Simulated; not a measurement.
# FeBr2, a composed functional: a self-consistent calculation at fixed positions

Program: an electronic-structure code (development build), plane waves with its own PAW datasets. The cell is a known structure type with other elements put in, at an estimated volume. It was generated, and needn't be a real material.

## Input

Lengths are in Å, energies in eV and positions fractional. Keys for the starting density, mixing and convergence are left out.

```yaml
crystal:
  lattice:
    - [3.804552, 0.0, 0.0]
    - [-1.902276, 3.294841, 0.0]
    - [-1.902276, 1.09828, 5.751297]
  atoms:
    - { symbol: Fe, position: [0.0, 0.0, 0.0] }
    - { symbol: Br, position: [0.25, 0.75, 0.75] }
    - { symbol: Br, position: [0.75, 0.25, 0.25] }
kpoints:
  mp_grid: { grid: [4, 4, 2], shift: [0, 0, 0] }
magnetization:
  spin_polarized: false
scf:
  occupations: { method: gaussian, width: 0.0666 }
hamiltonian:
  pseudopotentials: { kind: paw }
  xc: { exchange: pbe, correlation: pbe, exx: { coeff: 0.418 } }
basis:
  ecutwfc: 420
```

## Result

The hybrid ran on the mesh above. Its free energy and density were then corrected to a 6×6×3 mesh, by adding the change that a PBE run showed between the two meshes.

- Free energy: -10052.3368 eV per cell, -3350.7789 eV per atom (its zero depends on the PAW datasets)
- Valence electrons: 30
- k-points at the start of the run: 14
- Spin: not polarised

Electrons near each atom are the smooth valence density's integral over a sphere (radii in Å: Fe 1.40, Br 1.40). The spheres may overlap, only waves up to 11 Å⁻¹ are summed, and the values aren't ionic charges.

| Atom | Electrons |
|---|---|
| Fe 1 | 15.09 |
| Br 2 | 6.12 |
| Br 3 | 6.12 |

Long-wave Fourier components of the smooth valence density, as the integral over the cell of the density times exp(-iG·r), in electrons:

| h k l | d, Å | Re | Im |
|---|---|---|---|
| 0 0 1 | 5.751 | 14.3 | 0.00 |
| 1 0 0 | 3.236 | 11.8 | 0.00 |
| 0 1 0 | 3.236 | 11.8 | 0.00 |
| 1 -1 -1 | 3.236 | 11.8 | 0.00 |
| 1 0 -1 | 3.078 | 5.51 | 0.00 |
| 0 1 1 | 3.078 | 5.51 | 0.00 |
| 1 -1 0 | 3.078 | 5.51 | 0.00 |
| 0 0 2 | 2.876 | 5.89 | 0.00 |
| 1 0 1 | 2.618 | 14.6 | 0.00 |
| 1 -1 -2 | 2.618 | 14.6 | 0.00 |
| 0 1 -1 | 2.618 | 14.6 | 0.00 |
| 1 0 -2 | 2.383 | 9.73 | 0.00 |
| 1 -1 1 | 2.383 | 9.73 | 0.00 |
| 0 1 2 | 2.383 | 9.73 | 0.00 |

This state isn't known to be the ground state. Spin polarisation was switched off, and a magnetic state may lie much lower.
